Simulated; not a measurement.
# Cs2Cl6Co2, PBE: a self-consistent calculation at fixed positions

Program: an electronic-structure code (development build), plane waves with its own PAW datasets. The cell is a known structure type with other elements put in, at an estimated volume. It was generated, and needn't be a real material.

## Input

Lengths are in Å, energies in eV and positions fractional. Keys for the starting density, mixing and convergence are left out.

```yaml
crystal:
  lattice:
    - [3.598358, 6.232539, 0.0]
    - [-3.598358, 6.232539, 0.0]
    - [0.0, 0.0, 5.998918]
  atoms:
    - { symbol: Cs, position: [0.3333, 0.3334, 0.75] }
    - { symbol: Cs, position: [0.6666, 0.6667, 0.25] }
    - { symbol: Cl, position: [0.15754, 0.15754, 0.25] }
    - { symbol: Cl, position: [0.84246, 0.31508, 0.75] }
    - { symbol: Cl, position: [0.68492, 0.15754, 0.25] }
    - { symbol: Cl, position: [0.84246, 0.84246, 0.75] }
    - { symbol: Cl, position: [0.15754, 0.68492, 0.25] }
    - { symbol: Cl, position: [0.31508, 0.84246, 0.75] }
    - { symbol: Co, position: [0.0, 0.0, 0.0] }
    - { symbol: Co, position: [0.0, 0.0, 0.5] }
kpoints:
  mp_grid: { grid: [3, 3, 3], shift: [0.0, 0.0, 0.5] }
magnetization:
  spin_polarized: true
  magnetic_field: -2.58
scf:
  occupations: { method: fermi_dirac }
hamiltonian:
  pseudopotentials: { kind: paw }
  xc: pbe
basis:
  ecutwfc: 420
```

## Result

- Free energy: -28082.8345 eV per cell, -2808.2835 eV per atom (its zero depends on the PAW datasets)
- Energy extrapolated to zero smearing: -28082.7220 eV per cell
- Valence electrons: 94
- k-points at the start of the run: 8
- Spin: collinear
- Total spin moment of the cell: about -6.0 μB

Electrons near each atom are the smooth valence density's integral over a sphere (radii in Å: Cs 1.40, Cl 1.28, Co 1.39). The spheres may overlap, only waves up to 11 Å⁻¹ are summed, and the values aren't ionic charges. The spin moments are the program's own, from other spheres that don't overlap.

| Atom | Electrons | Spin moment, μB |
|---|---|---|
| Cs 1 | 6.70 | -0.01 |
| Cs 2 | 6.70 | -0.01 |
| Cl 3 | 6.23 | -0.12 |
| Cl 4 | 6.23 | -0.12 |
| Cl 5 | 6.23 | -0.12 |
| Cl 6 | 6.23 | -0.12 |
| Cl 7 | 6.23 | -0.12 |
| Cl 8 | 6.23 | -0.12 |
| Co 9 | 16.15 | -2.50 |
| Co 10 | 16.15 | -2.50 |

Long-wave Fourier components of the smooth valence density, as its integral over the cell times exp(-iG·r), in electrons:

| h k l | d, Å | Re | Im |
|---|---|---|---|
| 1 1 0 | 6.232 | 32.8 | 0.00 |
| 0 1 0 | 6.232 | 32.8 | 0.00 |
| 1 0 0 | 6.232 | 32.8 | 0.00 |
| 1 1 1 | 4.322 | -1.16 | 0.00 |
| 1 1 -1 | 4.322 | 1.16 | 0.00 |
| 0 1 1 | 4.322 | 1.16 | 0.00 |
| 0 1 -1 | 4.322 | -1.16 | 0.00 |
| 1 0 1 | 4.322 | 1.16 | 0.00 |
| 1 0 -1 | 4.322 | -1.16 | 0.00 |
| 1 2 0 | 3.598 | 26.5 | 0.00 |
| 2 1 0 | 3.598 | 26.5 | 0.00 |
| 1 -1 0 | 3.598 | 26.5 | 0.01 |
| 2 2 0 | 3.116 | 11.1 | 0.00 |
| 0 2 0 | 3.116 | 11.1 | 0.00 |

This state isn't known to be the ground state.
